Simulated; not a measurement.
# Cd2C, PBE: a self-consistent calculation at fixed positions

Program: an electronic-structure code (development build), plane waves with its own PAW datasets. The cell is a known structure type with other elements put in, then strained and with its atoms displaced. It was generated, and needn't be a real material.

## Input

Lengths are in Å, energies in eV and positions fractional. Keys for the starting density, mixing and convergence are left out.

```yaml
crystal:
  lattice:
    - [0.075999, 2.850957, 2.904589]
    - [2.933163, 0.063217, 2.917372]
    - [2.945748, 2.876324, 0.050632]
  atoms:
    - { symbol: Cd, position: [0.236945, 0.245647, 0.258761] }
    - { symbol: Cd, position: [0.751751, 0.750043, 0.745993] }
    - { symbol: C, position: [0.015589, 0.997887, 0.989428] }
kpoints:
  mp_grid: { grid: [6, 6, 5], shift: [0.5, 0.0, 0.0] }
magnetization:
  spin_polarized: false
scf:
  occupations: { method: fermi_dirac }
  lower_state_search: "off"
hamiltonian:
  pseudopotentials: { kind: paw }
  xc: pbe
basis:
  ecutwfc: 420
```

## Result

- Free energy: -16756.3673 eV per cell, -5585.4558 eV per atom (its zero depends on the PAW datasets)
- Energy extrapolated to zero smearing: -16756.3618 eV per cell
- Valence electrons: 44
- k-points at the start of the run: 90
- Spin: not polarised

Electrons near each atom are the smooth valence density's integral over a sphere (radii in Å: Cd 1.40, C 1.06). The spheres may overlap, only waves up to 11 Å⁻¹ are summed, and the values aren't ionic charges.

| Atom | Electrons |
|---|---|
| Cd 1 | 18.87 |
| Cd 2 | 18.88 |
| C 3 | 3.48 |

Long-wave Fourier components of the smooth valence density, as its integral over the cell times exp(-iG·r), in electrons:

| h k l | d, Å | Re | Im |
|---|---|---|---|
| 1 1 1 | 3.390 | 2.12 | -0.07 |
| 0 0 1 | 3.312 | 1.49 | 0.19 |
| 0 1 0 | 3.291 | 3.02 | 0.04 |
| 1 0 0 | 3.273 | 3.93 | -0.20 |
| 0 1 1 | 2.900 | -24.0 | 0.22 |
| 1 1 0 | 2.885 | -23.9 | -1.47 |
| 1 0 1 | 2.831 | -23.6 | -0.60 |
| 1 2 1 | 2.068 | 20.4 | 0.91 |
| 1 1 2 | 2.058 | 20.3 | 0.42 |
| 2 1 1 | 2.034 | 19.9 | 1.19 |
| 1 0 -1 | 2.023 | 19.8 | 0.77 |
| 0 1 -1 | 2.008 | 19.6 | 0.47 |
| 1 -1 0 | 1.995 | 19.5 | 0.29 |
| 1 2 2 | 1.772 | 0.66 | 0.04 |

This state isn't known to be the ground state.
